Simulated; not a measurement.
# ZnPb2, PBE: a self-consistent calculation at fixed positions

Program: an electronic-structure code (development build), plane waves with its own PAW datasets. The cell is a known structure type with other elements put in, at an estimated volume. It was generated, and needn't be a real material.

## Input

Lengths are in Å, energies in eV and positions fractional. Keys for the starting density, mixing and convergence are left out.

```yaml
crystal:
  lattice:
    - [3.975279, 0.0, 0.0]
    - [-1.987639, 3.442693, 0.0]
    - [0.0, -2.295125, 6.331372]
  atoms:
    - { symbol: Zn, position: [0.0, 0.0, 0.0] }
    - { symbol: Pb, position: [0.25, 0.5, 0.75] }
    - { symbol: Pb, position: [0.75, 0.5, 0.25] }
kpoints:
  mp_grid: { grid: [5, 6, 3], shift: [0.0, 0.5, 0.0] }
magnetization:
  spin_polarized: false
scf:
  occupations: { method: fermi_dirac }
  lower_state_search: "off"
hamiltonian:
  pseudopotentials: { kind: paw }
  xc: pbe
basis:
  ecutwfc: 420
```

## Result

- Free energy: -27131.0397 eV per cell, -9043.6799 eV per atom (its zero depends on the PAW datasets)
- Energy extrapolated to zero smearing: -27131.0021 eV per cell
- Valence electrons: 40
- k-points at the start of the run: 45
- Spin: not polarised

Electrons near each atom are the smooth valence density's integral over a sphere (radii in Å: Zn 1.40, Pb 1.40). The spheres may overlap, only waves up to 11 Å⁻¹ are summed, and the values aren't ionic charges.

| Atom | Electrons |
|---|---|
| Zn 1 | 11.31 |
| Pb 2 | 11.97 |
| Pb 3 | 11.97 |

Long-wave Fourier components of the smooth valence density, as its integral over the cell times exp(-iG·r), in electrons:

| h k l | d, Å | Re | Im |
|---|---|---|---|
| 0 0 1 | 6.331 | 10.9 | 0.00 |
| 0 1 -1 | 3.388 | 8.97 | 0.00 |
| 1 0 0 | 3.388 | 8.97 | 0.00 |
| 1 -1 0 | 3.388 | 8.97 | 0.00 |
| 0 1 0 | 3.237 | -7.27 | 0.00 |
| 1 0 -1 | 3.237 | -7.30 | 0.00 |
| 1 -1 1 | 3.237 | -7.31 | 0.00 |
| 0 0 2 | 3.166 | -7.05 | 0.00 |
| 0 1 -2 | 2.787 | 21.8 | 0.00 |
| 1 0 1 | 2.787 | 21.8 | 0.00 |
| 1 -1 -1 | 2.787 | 21.8 | 0.00 |
| 0 1 1 | 2.551 | 7.62 | 0.00 |
| 1 0 -2 | 2.551 | 7.62 | 0.00 |
| 1 -1 2 | 2.551 | 7.61 | 0.00 |

This state isn't known to be the ground state.
